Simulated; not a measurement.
# Tm6S3O6, a composed functional +U: a self-consistent calculation at fixed positions

Program: an electronic-structure code (development build), plane waves with its own PAW datasets. The cell is a slab in vacuum. It was generated, and needn't be a real material.

## Input

Lengths are in Å, energies in eV and positions fractional. Keys for the starting density, mixing and convergence are left out.

```yaml
crystal:
  lattice:
    - [6.69184, 0.0, 0.0]
    - [0.094293, -3.910134, 0.0]
    - [0.0, 0.0, 25.75626017]
  atoms:
    - { symbol: Tm, position: [0.302672, 0.258687, 0.41296632], spin: 2.0 }
    - { symbol: Tm, position: [0.319556, 0.786006, 0.54190388], spin: 2.0 }
    - { symbol: Tm, position: [0.322448, 0.267791, 0.6696468], spin: 2.0 }
    - { symbol: Tm, position: [0.69032, 0.263732, 0.33001686], spin: 2.0 }
    - { symbol: Tm, position: [0.738741, 0.748592, 0.46249124], spin: 2.0 }
    - { symbol: Tm, position: [0.737729, 0.256928, 0.58249818], spin: 2.0 }
    - { symbol: S, position: [0.020659, 0.755429, 0.37547829] }
    - { symbol: S, position: [0.026841, 0.280829, 0.49580368] }
    - { symbol: S, position: [0.021803, 0.791291, 0.62804535] }
    - { symbol: O, position: [0.64858, 0.259268, 0.41890091] }
    - { symbol: O, position: [0.68082, 0.790743, 0.54333783] }
    - { symbol: O, position: [0.675089, 0.286558, 0.66998315] }
    - { symbol: O, position: [0.347747, 0.282833, 0.33487174] }
    - { symbol: O, position: [0.366523, 0.76548, 0.45631169] }
    - { symbol: O, position: [0.371992, 0.297297, 0.58417897] }
kpoints:
  mp_grid: { grid: [3, 5, 1], shift: [0.5, 0.0, 0.0] }
magnetization:
  spin_polarized: true
scf:
  occupations: { method: gaussian, width: 0.0131 }
hamiltonian:
  pseudopotentials: { kind: paw }
  xc:
    exchange: { pbe: { weight: 1.0, kappa: 0.59, mu: 0.1102 } }
    correlation: lyp
  hubbard:
    sites: [{ species: Tm, l: f, u_eff: 6.91 }]
    projectors: all-electron-ortho-atomic
efield:
  axis: 3
  dipole_correction: true
  amplitude: 0.243
basis:
  ecutwfc: 420
```

## Result

- Free energy: -82510.6962 eV per cell, -5500.7131 eV per atom (its zero depends on the PAW datasets)
- Energy extrapolated to zero smearing: -82510.6959 eV per cell
- Valence electrons: 192
- k-points at the start of the run: 8
- Spin: collinear
- Total spin moment of the cell: about 12.0 μB

Electrons near each atom are the smooth valence density's integral over a sphere (radii in Å: Tm 1.40, S 1.32, O 0.95). The spheres may overlap, only waves up to 11 Å⁻¹ are summed, and the values aren't ionic charges. The spin moments are the program's own, from other spheres that don't overlap.

| Atom | Electrons | Spin moment, μB |
|---|---|---|
| Tm 1 | 20.96 | 1.95 |
| Tm 2 | 20.75 | 1.97 |
| Tm 3 | 20.84 | 1.31 |
| Tm 4 | 20.88 | 1.14 |
| Tm 5 | 20.78 | 1.96 |
| Tm 6 | 20.78 | 1.95 |
| S 7 | 5.16 | 0.34 |
| S 8 | 5.37 | 0.08 |
| S 9 | 5.21 | 0.18 |
| O 10 | 5.64 | 0.04 |
| O 11 | 5.73 | 0.00 |
| O 12 | 5.42 | 0.41 |
| O 13 | 5.55 | 0.26 |
| O 14 | 5.66 | 0.01 |
| O 15 | 5.67 | 0.02 |

Long-wave Fourier components of the smooth valence density, as its integral over the cell times exp(-iG·r), in electrons:

| h k l | d, Å | Re | Im |
|---|---|---|---|
| 0 0 1 | 25.756 | -148 | 0.07 |
| 0 0 2 | 12.878 | 52.7 | -0.04 |
| 0 0 3 | 8.585 | 19.0 | 0.19 |
| 1 0 0 | 6.690 | -39.3 | 3.21 |
| 1 0 1 | 6.475 | 43.1 | -2.93 |
| 1 0 -1 | 6.475 | 13.0 | -3.11 |
| 0 0 4 | 6.439 | -28.5 | -0.96 |
| 1 0 2 | 5.937 | -14.5 | 2.76 |
| 1 0 -2 | 5.937 | 4.40 | 3.29 |
| 1 0 3 | 5.277 | -21.2 | -3.85 |
| 1 0 -3 | 5.277 | 3.63 | -3.95 |
| 0 0 5 | 5.151 | 2.33 | 2.14 |
| 1 0 4 | 4.639 | 30.0 | 6.26 |
| 1 0 -4 | 4.639 | -19.4 | 3.70 |

This state isn't known to be the ground state. An open f shell has many self-consistent states, and a run often ends in a higher one.
